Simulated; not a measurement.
# C2Tb, a composed functional: a self-consistent calculation at fixed positions

Program: an electronic-structure code (development build), plane waves with its own PAW datasets. The cell is strained, with displaced atoms. It was generated, and needn't be a real material.

## Input

Lengths are in Å, energies in eV and positions fractional. Keys for the starting density, mixing and convergence are left out.

```yaml
crystal:
  lattice:
    - [-0.006551, 3.687445, 0.024761]
    - [3.704587, -0.006551, 0.058641]
    - [1.799545, 1.819557, -3.062028]
  atoms:
    - { symbol: C, position: [0.391935, 0.382649, 0.228443] }
    - { symbol: C, position: [0.609481, 0.599707, 0.787167] }
    - { symbol: Tb, position: [0.025266, 0.980528, 0.995514] }
kpoints:
  mp_grid: { grid: [6, 6, 6], shift: [0.0, 0.0, 0.5] }
magnetization:
  spin_polarized: false
scf:
  occupations: { method: fermi_dirac }
  lower_state_search: "off"
hamiltonian:
  pseudopotentials: { kind: paw }
  xc:
    exchange: { pbe: { weight: 1.0, kappa: 1.075, mu: 0.2023 } }
    correlation: { pbe: { weight: 1.0, beta: 0.0467 } }
basis:
  ecutwfc: 420
```

## Result

- Free energy: -10438.1504 eV per cell, -3479.3835 eV per atom (its zero depends on the PAW datasets)
- Energy extrapolated to zero smearing: -10437.7881 eV per cell
- Valence electrons: 27
- k-points at the start of the run: 108
- Spin: not polarised

Electrons near each atom are the smooth valence density's integral over a sphere (radii in Å: C 1.06, Tb 1.40). The spheres may overlap, only waves up to 11 Å⁻¹ are summed, and the values aren't ionic charges.

| Atom | Electrons |
|---|---|
| C 1 | 4.07 |
| C 2 | 4.06 |
| Tb 3 | 16.92 |

Long-wave Fourier components of the smooth valence density, as its integral over the cell times exp(-iG·r), in electrons:

| h k l | d, Å | Re | Im |
|---|---|---|---|
| 0 1 0 | 3.225 | 8.27 | 1.29 |
| 1 0 0 | 3.189 | 8.15 | -1.92 |
| 1 0 1 | 3.151 | 8.21 | -1.38 |
| 0 1 1 | 3.136 | 8.15 | 1.79 |
| 0 0 1 | 3.102 | 12.6 | 0.30 |
| 1 -1 0 | 2.618 | 14.1 | -3.12 |
| 1 1 1 | 2.608 | 14.4 | -0.08 |
| 1 1 0 | 2.028 | 8.29 | -0.26 |
| 1 -1 1 | 2.014 | 7.92 | -2.00 |
| 1 -1 -1 | 1.988 | 7.68 | -2.33 |
| 1 1 2 | 1.966 | 7.87 | 0.13 |
| 0 2 1 | 1.852 | 8.62 | 1.97 |
| 2 0 1 | 1.844 | 8.53 | -2.06 |
| 0 1 -1 | 1.831 | 7.54 | 0.73 |

This state isn't known to be the ground state.
